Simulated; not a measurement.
# SmAg2In, r2SCAN: a self-consistent calculation at fixed positions

Program: an electronic-structure code (development build), plane waves with its own PAW datasets. The cell is a known structure type with other elements put in, then strained and with its atoms displaced. It was generated, and needn't be a real material.

## Input

Lengths are in Å, energies in eV and positions fractional. Keys for the starting density, mixing and convergence are left out.

```yaml
crystal:
  lattice:
    - [0.035127, 3.536628, 3.48901]
    - [3.576425, 0.008707, 3.51543]
    - [3.546686, 3.53331, 0.038445]
  atoms:
    - { symbol: Sm, position: [0.98978, 0.008127, 0.978359] }
    - { symbol: Ag, position: [0.25079, 0.250874, 0.248112] }
    - { symbol: Ag, position: [0.763193, 0.747315, 0.740718] }
    - { symbol: In, position: [0.513936, 0.498109, 0.488093] }
kpoints:
  mp_grid: { grid: [5, 5, 5], shift: [0.0, 0.0, 0.0] }
magnetization:
  spin_polarized: false
scf:
  occupations: { method: fermi_dirac }
  lower_state_search: standard
hamiltonian:
  pseudopotentials: { kind: paw }
  xc: r2scan
basis:
  ecutwfc: 500
```

## Result

- Free energy: -29074.2257 eV per cell, -7268.5564 eV per atom (its zero depends on the PAW datasets)
- Energy extrapolated to zero smearing: -29074.1216 eV per cell
- Valence electrons: 67
- k-points at the start of the run: 63
- Spin: not polarised

Electrons near each atom are the smooth valence density's integral over a sphere (radii in Å: Sm 1.40, Ag 1.40, In 1.40). The spheres may overlap, only waves up to 11 Å⁻¹ are summed, and the values aren't ionic charges.

| Atom | Electrons |
|---|---|
| Sm 1 | 13.73 |
| Ag 2 | 18.14 |
| Ag 3 | 18.13 |
| In 4 | 11.47 |

Long-wave Fourier components of the smooth valence density, as its integral over the cell times exp(-iG·r), in electrons:

| h k l | d, Å | Re | Im |
|---|---|---|---|
| 1 1 1 | 4.095 | 1.32 | 1.66 |
| 0 1 0 | 4.082 | 1.22 | -0.68 |
| 1 0 0 | 4.041 | 2.74 | 1.48 |
| 0 0 1 | 4.035 | 0.78 | 0.76 |
| 0 1 1 | 3.543 | -9.53 | 0.45 |
| 1 0 1 | 3.531 | -9.70 | 2.14 |
| 1 1 0 | 3.482 | -9.48 | 0.55 |
| 1 2 1 | 2.507 | 35.1 | 0.82 |
| 1 1 2 | 2.503 | 34.7 | 3.14 |
| 1 -1 0 | 2.499 | 34.9 | -0.88 |
| 2 1 1 | 2.484 | 34.5 | -0.08 |
| 0 1 -1 | 2.475 | 34.5 | -2.32 |
| 1 0 -1 | 2.461 | 34.2 | -3.17 |
| 1 2 2 | 2.145 | -0.13 | 0.87 |

This state isn't known to be the ground state.
